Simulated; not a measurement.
# Lu2Sb2Al, a composed functional: a self-consistent calculation at fixed positions

Program: an electronic-structure code (development build), plane waves with its own PAW datasets. The cell is a known structure type with other elements put in, at an estimated volume. It was generated, and needn't be a real material.

## Input

Lengths are in Å, energies in eV and positions fractional. Keys for the starting density, mixing and convergence are left out.

```yaml
crystal:
  lattice:
    - [0.0, 0.0, 4.413741]
    - [4.642095, -3.123044, 2.20687]
    - [4.642095, 3.123044, -2.20687]
  atoms:
    - { symbol: Lu, position: [0.5, 0.71113, 0.71113] }
    - { symbol: Lu, position: [0.5, 0.28887, 0.28887] }
    - { symbol: Sb, position: [0.7893, 0.7107, 0.2893] }
    - { symbol: Sb, position: [0.2107, 0.2893, 0.7107] }
    - { symbol: Al, position: [0.0, 0.0, 0.0] }
kpoints:
  mp_grid: { grid: [4, 2, 2], shift: [0, 0, 0] }
magnetization:
  spin_polarized: false
scf:
  occupations: { method: cold, width: 0.0161 }
hamiltonian:
  pseudopotentials: { kind: paw }
  xc:
    exchange: pbe
    correlation: pbe
    exx: { coeff: 0.421, omega: 0.219 }
basis:
  ecutwfc: 420
```

## Result

The hybrid ran on the mesh above. Its free energy and density were then corrected to a 5×4×4 mesh, by adding the change that a PBE run showed between the two meshes.

- Free energy: -42988.1751 eV per cell, -8597.6350 eV per atom (its zero depends on the PAW datasets)
- Valence electrons: 83
- k-points at the start of the run: 9
- Spin: not polarised

Electrons near each atom are the smooth valence density's integral over a sphere (radii in Å: Lu 1.40, Sb 1.40, Al 1.40). The spheres may overlap, only waves up to 11 Å⁻¹ are summed, and the values aren't ionic charges.

| Atom | Electrons |
|---|---|
| Lu 1 | 22.68 |
| Lu 2 | 22.68 |
| Sb 3 | 13.33 |
| Sb 4 | 13.33 |
| Al 5 | 1.93 |

Long-wave Fourier components of the smooth valence density, as its integral over the cell times exp(-iG·r), in electrons:

| h k l | d, Å | Re | Im |
|---|---|---|---|
| 0 0 1 | 5.182 | -14.6 | 0.00 |
| 0 1 0 | 5.182 | -14.6 | 0.00 |
| 0 1 1 | 4.642 | -11.7 | 0.00 |
| 1 0 -1 | 3.986 | -11.0 | 0.00 |
| 1 1 0 | 3.986 | -11.0 | 0.00 |
| 1 0 0 | 3.605 | -31.6 | 0.00 |
| 1 1 -1 | 3.605 | -31.6 | 0.00 |
| 0 1 -1 | 3.123 | 19.3 | 0.00 |
| 1 0 -2 | 2.847 | 33.6 | 0.00 |
| 1 1 1 | 2.847 | 33.6 | 0.00 |
| 1 2 0 | 2.847 | 33.6 | 0.00 |
| 1 -1 -1 | 2.847 | 33.6 | 0.00 |
| 0 1 2 | 2.773 | 17.9 | 0.00 |
| 0 2 1 | 2.773 | 17.9 | 0.00 |

This state isn't known to be the ground state.
